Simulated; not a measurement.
# CsCdBr3, PBE: a self-consistent calculation at fixed positions

Program: an electronic-structure code (development build), plane waves with its own PAW datasets. The cell is strained, with displaced atoms. It was generated, and needn't be a real material.

## Input

Lengths are in Å, energies in eV and positions fractional. Keys for the starting density, mixing and convergence are left out.

```yaml
crystal:
  lattice:
    - [5.411555, -0.063132, -0.134305]
    - [-0.063132, 5.523865, -0.031124]
    - [-0.134305, -0.031124, 5.605529]
  atoms:
    - { symbol: Cs, position: [0.983406, 0.004829, 0.97641] }
    - { symbol: Cd, position: [0.487493, 0.490715, 0.464687] }
    - { symbol: Br, position: [0.984746, 0.500488, 0.52039] }
    - { symbol: Br, position: [0.510553, 0.998213, 0.474399] }
    - { symbol: Br, position: [0.514479, 0.535538, 0.995968] }
kpoints:
  mp_grid: { grid: [4, 3, 3], shift: [0.5, 0.5, 0.5] }
magnetization:
  spin_polarized: false
scf:
  occupations: { method: fermi_dirac, width: 0.0321 }
  lower_state_search: "off"
hamiltonian:
  pseudopotentials: { kind: paw }
  xc: pbe
basis:
  ecutwfc: 420
```

## Result

- Free energy: -22280.8927 eV per cell, -4456.1785 eV per atom (its zero depends on the PAW datasets)
- Energy extrapolated to zero smearing: -22280.8927 eV per cell
- Valence electrons: 50
- k-points at the start of the run: 18
- Spin: not polarised

Electrons near each atom are the smooth valence density's integral over a sphere (radii in Å: Cs 1.40, Cd 1.40, Br 1.40). The spheres may overlap, only waves up to 11 Å⁻¹ are summed, and the values aren't ionic charges.

| Atom | Electrons |
|---|---|
| Cs 1 | 6.68 |
| Cd 2 | 18.59 |
| Br 3 | 6.11 |
| Br 4 | 6.10 |
| Br 5 | 6.10 |

Long-wave Fourier components of the smooth valence density, as its integral over the cell times exp(-iG·r), in electrons:

| h k l | d, Å | Re | Im |
|---|---|---|---|
| 0 0 1 | 5.600 | -16.1 | -2.95 |
| 0 1 0 | 5.522 | -16.4 | 0.09 |
| 1 0 0 | 5.406 | -16.5 | 0.66 |
| 1 0 -1 | 3.988 | 15.7 | -3.87 |
| 0 1 -1 | 3.956 | 15.7 | -1.13 |
| 1 -1 0 | 3.909 | 15.7 | 1.38 |
| 0 1 1 | 3.909 | 15.2 | 4.39 |
| 1 1 0 | 3.818 | 15.2 | 1.00 |
| 1 0 1 | 3.798 | 14.7 | 6.42 |
| 1 -1 -1 | 3.247 | -0.61 | 3.12 |
| 1 1 -1 | 3.220 | -1.12 | -0.12 |
| 1 -1 1 | 3.166 | -0.85 | -1.75 |
| 1 1 1 | 3.094 | -0.76 | -4.78 |
| 0 0 2 | 2.800 | 21.3 | 6.53 |

This state isn't known to be the ground state.
